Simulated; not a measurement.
# SnO2, PBEsol: a self-consistent calculation at fixed positions

Program: an electronic-structure code (development build), plane waves with its own PAW datasets. The system is an isolated atom, molecule or cluster in a periodic box.

## Input

Lengths are in Å, energies in eV and positions fractional. Keys for the starting density, mixing and convergence are left out.

```yaml
crystal:
  lattice:
    - [10.224874, 0.0, 0.0]
    - [0.0, 10.224874, 0.0]
    - [0.0, 0.0, 10.224874]
  atoms:
    - { symbol: Sn, position: [0.5, 0.5, 0.5] }
    - { symbol: O, position: [0.642819349, 0.5, 0.599078141] }
    - { symbol: O, position: [0.357180651, 0.5, 0.599078141] }
kpoints:
  mp_grid: { grid: [1, 1, 1], shift: [0.0, 0.0, 0.0] }
magnetization:
  spin_polarized: false
scf:
  occupations: { method: gaussian, width: 0.067 }
  lower_state_search: "off"
hamiltonian:
  pseudopotentials: { kind: paw }
  xc: pbesol
basis:
  ecutwfc: 420
```

## Result

- Free energy: -7064.4216 eV per cell, -2354.8072 eV per atom (its zero depends on the PAW datasets)
- Energy extrapolated to zero smearing: -7064.4216 eV per cell
- Valence electrons: 26
- k-points at the start of the run: 1
- Spin: not polarised

Electrons near each atom are the smooth valence density's integral over a sphere (radii in Å: Sn 1.40, O 0.95). The spheres may overlap, only waves up to 11 Å⁻¹ are summed, and the values aren't ionic charges.

| Atom | Electrons |
|---|---|
| Sn 1 | 13.09 |
| O 2 | 5.55 |
| O 3 | 5.55 |

Long-wave Fourier components of the smooth valence density, as its integral over the cell times exp(-iG·r), in electrons:

| h k l | d, Å | Re | Im |
|---|---|---|---|
| 0 0 1 | 10.225 | -22.6 | 7.26 |
| 0 1 0 | 10.225 | -24.9 | 0.00 |
| 1 0 0 | 10.225 | -20.2 | 0.00 |
| 0 1 1 | 7.230 | 21.7 | -6.99 |
| 0 1 -1 | 7.230 | 21.7 | 6.99 |
| 1 0 1 | 7.230 | 17.9 | -4.38 |
| 1 0 -1 | 7.230 | 17.9 | 4.38 |
| 1 1 0 | 7.230 | 19.4 | 0.00 |
| 1 -1 0 | 7.230 | 19.4 | 0.00 |
| 1 1 1 | 5.903 | -17.2 | 4.23 |
| 1 1 -1 | 5.903 | -17.2 | -4.23 |
| 1 -1 1 | 5.903 | -17.2 | 4.23 |
| 1 -1 -1 | 5.903 | -17.2 | -4.23 |
| 0 0 2 | 5.112 | 14.6 | -10.7 |

This state isn't known to be the ground state.
